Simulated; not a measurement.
# Sr2B4Ir4, r2SCAN: a self-consistent calculation at fixed positions

Program: an electronic-structure code (development build), plane waves with its own PAW datasets. The cell is strained, with displaced atoms. It was generated, and needn't be a real material.

## Input

Lengths are in Å, energies in eV and positions fractional. Keys for the starting density, mixing and convergence are left out.

```yaml
crystal:
  lattice:
    - [-0.01329, 4.711593, 3.037047]
    - [0.002374, -4.698504, 3.016623]
    - [5.371934, -0.015475, -3.036545]
  atoms:
    - { symbol: Sr, position: [0.988091, 0.996055, 0.993093] }
    - { symbol: Sr, position: [0.739624, 0.246131, 0.490916] }
    - { symbol: B, position: [0.318931, 0.681478, 0.98435] }
    - { symbol: B, position: [0.688283, 0.329501, 0.999596] }
    - { symbol: B, position: [0.442644, 0.599292, 0.521466] }
    - { symbol: B, position: [0.081322, 0.923904, 0.50426] }
    - { symbol: Ir, position: [0.358459, 0.354509, 0.741529] }
    - { symbol: Ir, position: [0.615583, 0.603079, 0.240397] }
    - { symbol: Ir, position: [0.390787, 0.878782, 0.764296] }
    - { symbol: Ir, position: [0.130414, 0.620543, 0.248472] }
kpoints:
  mp_grid: { grid: [4, 4, 4], shift: [0.5, 0.0, 0.0] }
magnetization:
  spin_polarized: false
scf:
  occupations: { method: fermi_dirac, width: 0.0159 }
  lower_state_search: "off"
hamiltonian:
  pseudopotentials: { kind: paw }
  xc: r2scan
basis:
  ecutwfc: 500
```

## Result

- Free energy: -55538.0345 eV per cell, -5553.8034 eV per atom (its zero depends on the PAW datasets)
- Energy extrapolated to zero smearing: -55538.0336 eV per cell
- Valence electrons: 100
- k-points at the start of the run: 32
- Spin: not polarised

Electrons near each atom are the smooth valence density's integral over a sphere (radii in Å: Sr 1.40, B 1.15, Ir 1.40). The spheres may overlap, only waves up to 11 Å⁻¹ are summed, and the values aren't ionic charges.

| Atom | Electrons |
|---|---|
| Sr 1 | 8.14 |
| Sr 2 | 8.12 |
| B 3 | 3.15 |
| B 4 | 3.19 |
| B 5 | 3.13 |
| B 6 | 3.10 |
| Ir 7 | 16.44 |
| Ir 8 | 16.35 |
| Ir 9 | 16.57 |
| Ir 10 | 16.39 |

Long-wave Fourier components of the smooth valence density, as its integral over the cell times exp(-iG·r), in electrons:

| h k l | d, Å | Re | Im |
|---|---|---|---|
| 0 0 1 | 5.366 | 1.54 | 0.41 |
| 1 -1 0 | 4.705 | -0.34 | 0.49 |
| 1 0 -1 | 4.616 | -14.0 | 13.7 |
| 1 0 0 | 4.599 | -15.2 | -14.2 |
| 0 1 -1 | 4.595 | -12.8 | -15.1 |
| 0 1 0 | 4.590 | -13.7 | 11.5 |
| 1 -1 -1 | 3.544 | 6.82 | -0.14 |
| 1 -1 1 | 3.532 | 4.59 | 1.24 |
| 1 1 -1 | 3.027 | -0.25 | 3.67 |
| 1 0 -2 | 2.936 | 16.8 | 17.5 |
| 0 1 -2 | 2.927 | 18.0 | -18.0 |
| 0 1 1 | 2.924 | 16.6 | 20.6 |
| 1 0 1 | 2.922 | 16.5 | -15.8 |
| 2 -1 -1 | 2.703 | -8.46 | -5.62 |

This state isn't known to be the ground state.
